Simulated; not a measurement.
# Li2Si2Sb2, a composed functional: a self-consistent calculation at fixed positions

Program: an electronic-structure code (development build), plane waves with its own PAW datasets. The cell is a known structure type with other elements put in, then strained and with its atoms displaced. It was generated, and needn't be a real material.

## Input

Lengths are in Å, energies in eV and positions fractional. Keys for the starting density, mixing and convergence are left out.

```yaml
crystal:
  lattice:
    - [1.771253, 2.957312, -0.059103]
    - [-1.876285, 3.017952, -0.034783]
    - [-0.073471, -0.16375, 10.903043]
  atoms:
    - { symbol: Li, position: [0.332951, 0.334453, 0.70102] }
    - { symbol: Li, position: [0.671749, 0.660945, 0.200313] }
    - { symbol: Si, position: [0.9919, 0.998416, 0.002488] }
    - { symbol: Si, position: [0.004808, 0.997403, 0.498496] }
    - { symbol: Sb, position: [0.333406, 0.327495, 0.392382] }
    - { symbol: Sb, position: [0.667844, 0.66465, 0.89029] }
kpoints:
  mp_grid: { grid: [6, 6, 2], shift: [0.0, 0.0, 0.5] }
magnetization:
  spin_polarized: false
scf:
  occupations: { method: fermi_dirac, width: 0.0426 }
  lower_state_search: "off"
hamiltonian:
  pseudopotentials: { kind: paw }
  xc: { exchange: { slater: 0.12, rpw86: 0.88 }, correlation: pbe }
basis:
  ecutwfc: 420
```

## Result

- Free energy: -14698.6941 eV per cell, -2449.7824 eV per atom (its zero depends on the PAW datasets)
- Energy extrapolated to zero smearing: -14698.6928 eV per cell
- Valence electrons: 44
- k-points at the start of the run: 36
- Spin: not polarised

Electrons near each atom are the smooth valence density's integral over a sphere (radii in Å: Li 1.40, Si 1.40, Sb 1.40). The spheres may overlap, only waves up to 11 Å⁻¹ are summed, and the values aren't ionic charges.

| Atom | Electrons |
|---|---|
| Li 1 | 2.53 |
| Li 2 | 2.53 |
| Si 3 | 3.76 |
| Si 4 | 3.84 |
| Sb 5 | 13.66 |
| Sb 6 | 13.61 |

Long-wave Fourier components of the smooth valence density, as its integral over the cell times exp(-iG·r), in electrons:

| h k l | d, Å | Re | Im |
|---|---|---|---|
| 0 0 1 | 10.898 | -0.10 | 0.06 |
| 0 0 2 | 5.449 | 6.65 | 21.5 |
| 0 0 3 | 3.633 | -0.37 | -0.32 |
| 0 1 0 | 3.160 | -8.34 | -0.23 |
| 1 0 0 | 3.065 | -8.30 | 0.06 |
| 0 1 -1 | 3.039 | 6.74 | 13.5 |
| 0 1 1 | 3.032 | -7.31 | 12.9 |
| 1 1 0 | 2.985 | -8.58 | -0.15 |
| 1 0 -1 | 2.972 | 6.85 | 13.1 |
| 1 0 1 | 2.929 | -6.60 | 12.8 |
| 1 1 -1 | 2.902 | -6.26 | -12.6 |
| 1 1 1 | 2.857 | 6.69 | -12.1 |
| 0 1 -2 | 2.739 | 1.42 | 6.73 |
| 0 1 2 | 2.729 | 1.72 | -7.05 |

This state isn't known to be the ground state.
